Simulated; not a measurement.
# Tm2Cl4, PBE: a self-consistent calculation at fixed positions

Program: an electronic-structure code (development build), plane waves with its own PAW datasets. The cell is a known structure type with other elements put in, at an estimated volume. It was generated, and needn't be a real material.

## Input

Lengths are in Å, energies in eV and positions fractional. Keys for the starting density, mixing and convergence are left out.

```yaml
crystal:
  lattice:
    - [3.22349222, 3.22349222, 0.0]
    - [-3.22349222, 3.22349222, 0.0]
    - [0.0, 0.0, 6.44698444]
  atoms:
    - { symbol: Tm, position: [0.0, 0.0, 0.0], spin: 1.0 }
    - { symbol: Tm, position: [0.5, 0.5, 0.5], spin: 1.0 }
    - { symbol: Cl, position: [0.5, 0.0, 0.25] }
    - { symbol: Cl, position: [0.0, 0.5, 0.75] }
    - { symbol: Cl, position: [0.5, 0.0, 0.75] }
    - { symbol: Cl, position: [0.0, 0.5, 0.25] }
kpoints:
  mp_grid: { grid: [4, 4, 3], shift: [0.5, 0.5, 0.5] }
magnetization:
  spin_polarized: true
scf:
  occupations: { method: fermi_dirac }
hamiltonian:
  pseudopotentials: { kind: paw }
  xc: pbe
basis:
  ecutwfc: 420
```

## Result

- Free energy: -30154.0932 eV per cell, -5025.6822 eV per atom (its zero depends on the PAW datasets)
- Energy extrapolated to zero smearing: -30153.9107 eV per cell
- Valence electrons: 74
- k-points at the start of the run: 6
- Spin: collinear
- Total spin moment of the cell: about 2.0 μB

Electrons near each atom are the smooth valence density's integral over a sphere (radii in Å: Tm 1.40, Cl 1.28). The spheres may overlap, only waves up to 11 Å⁻¹ are summed, and the values aren't ionic charges. The spin moments are the program's own, from other spheres that don't overlap.

| Atom | Electrons | Spin moment, μB |
|---|---|---|
| Tm 1 | 20.89 | 1.02 |
| Tm 2 | 20.89 | 1.02 |
| Cl 3 | 6.33 | 0.00 |
| Cl 4 | 6.33 | 0.00 |
| Cl 5 | 6.33 | 0.00 |
| Cl 6 | 6.33 | 0.00 |

Long-wave Fourier components of the smooth valence density, as the integral over the cell of the density times exp(-iG·r), in electrons:

| h k l | d, Å | Re | Im |
|---|---|---|---|
| 0 1 1 | 3.722 | 35.3 | 0.00 |
| 0 1 -1 | 3.722 | 35.3 | 0.00 |
| 1 0 1 | 3.722 | 35.3 | 0.00 |
| 1 0 -1 | 3.722 | 35.3 | 0.00 |
| 0 0 2 | 3.224 | 17.4 | 0.00 |
| 1 1 0 | 3.224 | 17.4 | 0.00 |
| 1 -1 0 | 3.224 | 17.4 | 0.00 |
| 0 2 0 | 2.279 | 34.8 | 0.00 |
| 1 1 2 | 2.279 | 34.8 | 0.00 |
| 1 1 -2 | 2.279 | 34.8 | 0.00 |
| 1 -1 2 | 2.279 | 34.8 | 0.00 |
| 1 -1 -2 | 2.279 | 34.8 | 0.00 |
| 2 0 0 | 2.279 | 34.8 | 0.00 |
| 0 1 3 | 1.944 | 22.8 | 0.00 |

This state isn't known to be the ground state. An open f shell has many self-consistent states, and a run often ends in a higher one.
